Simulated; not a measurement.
# S7P2Hg2, PBE: a self-consistent calculation at fixed positions

Program: an electronic-structure code (development build), plane waves with its own PAW datasets. The cell is a slab in vacuum. It was generated, and needn't be a real material.

## Input

Lengths are in Å, energies in eV and positions fractional. Keys for the starting density, mixing and convergence are left out.

```yaml
crystal:
  lattice:
    - [5.837189, 0.0, 0.0]
    - [-2.650993, 10.791836, 0.0]
    - [0.0, 0.0, 19.07050702]
  atoms:
    - { symbol: S, position: [0.100738, 0.460958, 0.58672016] }
    - { symbol: S, position: [0.911971, 0.07639, 0.50492086] }
    - { symbol: S, position: [0.784762, 0.55276, 0.4917698] }
    - { symbol: S, position: [0.193218, 0.334174, 0.41327984] }
    - { symbol: P, position: [0.963831, 0.694942, 0.42037513] }
    - { symbol: P, position: [0.174761, 0.197687, 0.48449751] }
    - { symbol: Hg, position: [0.433298, 0.59482, 0.52936301] }
    - { symbol: Hg, position: [0.060374, 0.921046, 0.58561681] }
    - { symbol: S, position: [0.289243, 0.774683, 0.4682395] }
    - { symbol: S, position: [0.401001, 0.078008, 0.41452393] }
    - { symbol: S, position: [0.465374, 0.276084, 0.55736913] }
kpoints:
  mp_grid: { grid: [3, 2, 1], shift: [0.5, 0.0, 0.0] }
magnetization:
  spin_polarized: false
scf:
  occupations: { method: fermi_dirac }
hamiltonian:
  pseudopotentials: { kind: paw }
  xc: pbe
basis:
  ecutwfc: 420
```

## Result

- Free energy: -35446.9522 eV per cell, -3222.4502 eV per atom (its zero depends on the PAW datasets)
- Energy extrapolated to zero smearing: -35446.7479 eV per cell
- Valence electrons: 92
- k-points at the start of the run: 4
- Spin: not polarised

Electrons near each atom are the smooth valence density's integral over a sphere (radii in Å: S 1.32, P 1.39, Hg 1.40). The spheres may overlap, only waves up to 11 Å⁻¹ are summed, and the values aren't ionic charges.

| Atom | Electrons |
|---|---|
| S 1 | 4.98 |
| S 2 | 5.60 |
| S 3 | 5.32 |
| S 4 | 5.26 |
| P 5 | 4.45 |
| P 6 | 5.46 |
| Hg 7 | 18.65 |
| Hg 8 | 18.47 |
| S 9 | 5.25 |
| S 10 | 4.90 |
| S 11 | 5.06 |

Long-wave Fourier components of the smooth valence density, as its integral over the cell times exp(-iG·r), in electrons:

| h k l | d, Å | Re | Im |
|---|---|---|---|
| 0 0 1 | 19.070 | -83.5 | 8.68 |
| 0 1 0 | 10.792 | -2.76 | 9.98 |
| 0 0 2 | 9.535 | 61.2 | -15.3 |
| 0 1 1 | 9.392 | -0.88 | -7.27 |
| 0 1 -1 | 9.392 | 9.00 | -11.8 |
| 0 1 2 | 7.146 | 0.77 | 4.96 |
| 0 1 -2 | 7.146 | -15.6 | 11.5 |
| 0 0 3 | 6.357 | -33.6 | 18.3 |
| 1 0 0 | 5.669 | 6.43 | -24.4 |
| 1 -1 0 | 5.598 | 21.0 | -3.32 |
| 0 1 3 | 5.477 | 2.58 | -4.02 |
| 0 1 -3 | 5.477 | 20.2 | -8.45 |
| 1 0 1 | 5.434 | -1.86 | 26.7 |
| 1 0 -1 | 5.434 | -6.02 | 16.2 |

This state isn't known to be the ground state.
